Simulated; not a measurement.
# I2N2U2, PBE with spin-orbit coupling: a self-consistent calculation at fixed positions

Program: an electronic-structure code (development build), plane waves with its own PAW datasets. The cell matches entry 1537498 of the Crystallography Open Database, at 1.022 times its volume per atom.

## Input

Lengths are in Å, energies in eV and positions fractional. Keys for the starting density, mixing and convergence are left out.

```yaml
crystal:
  lattice:
    - [4.018978, 0.0, 0.0]
    - [0.0, 4.018978, 0.0]
    - [0.0, 0.0, 9.27286]
  atoms:
    - { symbol: I, position: [0.0, 0.5, 0.669] }
    - { symbol: I, position: [0.5, 0.0, 0.331] }
    - { symbol: "N", position: [0.0, 0.0, 0.0] }
    - { symbol: "N", position: [0.5, 0.5, 0.0] }
    - { symbol: U, position: [0.0, 0.5, 0.121], spin: 2, spin_axis: [0.23492, 0.39192, -0.8895] }
    - { symbol: U, position: [0.5, 0.0, 0.879], spin: 2, spin_axis: [0.23492, 0.39192, -0.8895] }
kpoints:
  mp_grid: { grid: [5, 5, 2], shift: [0.0, 0.0, 0.5] }
magnetization:
  noncollinear: true
  spin_orbit: true
scf:
  occupations: { method: fermi_dirac }
hamiltonian:
  pseudopotentials: { kind: paw_fr }
  xc: pbe
basis:
  ecutwfc: 420
```

## Result

- Free energy: -44158.9008 eV per cell, -7359.8168 eV per atom (its zero depends on the PAW datasets)
- Energy extrapolated to zero smearing: -44158.8032 eV per cell
- Valence electrons: 72
- k-points at the start of the run: 25
- Spin: spinor wavefunctions
- Total spin moment of the cell: about (0.0, 0.0, -2.7) μB

Electrons near each atom are the smooth valence density's integral over a sphere (radii in Å: I 1.40, N 1.02, U 1.40). The spheres may overlap, only waves up to 11 Å⁻¹ are summed, and the values aren't ionic charges. The spin moments are the program's own, under a smooth weight round each atom that overlaps its neighbours', so an atom can show some of a neighbour's spin and they needn't add up to the total.

| Atom | Electrons | Spin moment (x, y, z), μB |
|---|---|---|
| I 1 | 15.11 | 0.00, 0.00, 0.00 |
| I 2 | 15.11 | 0.00, 0.00, 0.00 |
| N 3 | 4.99 | 0.00, 0.00, -0.02 |
| N 4 | 4.99 | 0.00, 0.00, -0.02 |
| U 5 | 10.98 | 0.00, 0.00, -1.11 |
| U 6 | 10.98 | 0.00, 0.00, -1.11 |

Long-wave Fourier components of the smooth valence density, as the integral over the cell of the density times exp(-iG·r), in electrons:

| h k l | d, Å | Re | Im |
|---|---|---|---|
| 0 0 1 | 9.273 | 12.2 | 0.00 |
| 0 0 2 | 4.636 | -4.24 | 0.00 |
| 0 1 1 | 3.688 | 0.00 | -10.7 |
| 0 1 -1 | 3.688 | 0.00 | 10.7 |
| 1 0 1 | 3.688 | 0.00 | 10.7 |
| 1 0 -1 | 3.688 | 0.00 | -10.7 |
| 0 0 3 | 3.091 | 20.3 | 0.00 |
| 0 1 2 | 3.037 | 0.00 | 28.6 |
| 0 1 -2 | 3.037 | 0.00 | -28.6 |
| 1 0 2 | 3.037 | 0.00 | -28.6 |
| 1 0 -2 | 3.037 | 0.00 | 28.6 |
| 1 1 0 | 2.842 | -22.6 | 0.00 |
| 1 -1 0 | 2.842 | -22.6 | 0.00 |
| 1 1 1 | 2.717 | 8.66 | 0.00 |

This state isn't known to be the ground state. An open f shell has many self-consistent states, and a run often ends in a higher one.
